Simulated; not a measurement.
# Li4Pb2Ge2Se8, r2SCAN: a self-consistent calculation at fixed positions

Program: an electronic-structure code (development build), plane waves with its own PAW datasets. The cell is a known structure type with other elements put in, at an estimated volume. It was generated, and needn't be a real material.

## Input

Lengths are in Å, energies in eV and positions fractional. Keys for the starting density, mixing and convergence are left out.

```yaml
crystal:
  lattice:
    - [6.8124, 0.0, 0.0]
    - [0.0, 7.132041, 0.0]
    - [-0.009421, 0.0, 8.570948]
  atoms:
    - { symbol: Li, position: [0.05, 0.84, 0.89] }
    - { symbol: Li, position: [0.55, 0.16, 0.39] }
    - { symbol: Li, position: [0.54, 0.689, 0.114] }
    - { symbol: Li, position: [0.04, 0.311, 0.614] }
    - { symbol: Pb, position: [0.5253, 0.67983, 0.64247] }
    - { symbol: Pb, position: [0.0253, 0.32017, 0.14247] }
    - { symbol: Ge, position: [0.02507, 0.82275, 0.38942] }
    - { symbol: Ge, position: [0.52507, 0.17725, 0.88942] }
    - { symbol: Se, position: [0.64052, 0.34149, 0.65309] }
    - { symbol: Se, position: [0.14052, 0.65851, 0.15309] }
    - { symbol: Se, position: [0.64566, 0.85216, 0.88273] }
    - { symbol: Se, position: [0.14566, 0.14784, 0.38273] }
    - { symbol: Se, position: [0.66495, 0.81335, 0.39573] }
    - { symbol: Se, position: [0.16495, 0.18665, 0.89573] }
    - { symbol: Se, position: [0.15131, 0.6802, 0.62928] }
    - { symbol: Se, position: [0.65131, 0.3198, 0.12928] }
kpoints:
  mp_grid: { grid: [3, 3, 2], shift: [0.0, 0.0, 0.5] }
magnetization:
  spin_polarized: false
scf:
  occupations: { method: methfessel_paxton, width: 0.0934 }
  lower_state_search: "off"
hamiltonian:
  pseudopotentials: { kind: paw }
  xc: r2scan
basis:
  ecutwfc: 500
```

## Result

- Free energy: -77100.9030 eV per cell, -4818.8064 eV per atom (its zero depends on the PAW datasets)
- Energy extrapolated to zero smearing: -77100.9045 eV per cell
- Valence electrons: 196
- k-points at the start of the run: 6
- Spin: not polarised

Electrons near each atom are the smooth valence density's integral over a sphere (radii in Å: Li 1.40, Pb 1.40, Ge 1.40, Se 1.40). The spheres may overlap, only waves up to 11 Å⁻¹ are summed, and the values aren't ionic charges.

| Atom | Electrons |
|---|---|
| Li 1 | 2.61 |
| Li 2 | 2.61 |
| Li 3 | 2.63 |
| Li 4 | 2.63 |
| Pb 5 | 12.29 |
| Pb 6 | 12.29 |
| Ge 7 | 12.92 |
| Ge 8 | 12.92 |
| Se 9 | 15.14 |
| Se 10 | 15.14 |
| Se 11 | 15.18 |
| Se 12 | 15.18 |
| Se 13 | 15.16 |
| Se 14 | 15.16 |
| Se 15 | 15.15 |
| Se 16 | 15.15 |

Long-wave Fourier components of the smooth valence density, as its integral over the cell times exp(-iG·r), in electrons:

| h k l | d, Å | Re | Im |
|---|---|---|---|
| 0 1 0 | 7.132 | 2.29 | 0.00 |
| 0 1 1 | 5.482 | 0.07 | -30.7 |
| 0 1 -1 | 5.482 | -0.07 | -30.7 |
| 1 0 -1 | 5.336 | -2.06 | 33.0 |
| 1 0 1 | 5.330 | -11.9 | -30.7 |
| 1 1 0 | 4.926 | -0.81 | 4.17 |
| 1 -1 0 | 4.926 | 0.81 | -4.17 |
| 0 0 2 | 4.285 | -0.06 | 3.36 |
| 1 1 -1 | 4.272 | -13.2 | 3.38 |
| 1 -1 -1 | 4.272 | -13.2 | 3.38 |
| 1 1 1 | 4.270 | -13.9 | 3.46 |
| 1 -1 1 | 4.270 | -13.9 | 3.46 |
| 0 1 2 | 3.673 | 12.6 | 67.0 |
| 0 1 -2 | 3.673 | 12.6 | -67.0 |

This state isn't known to be the ground state.
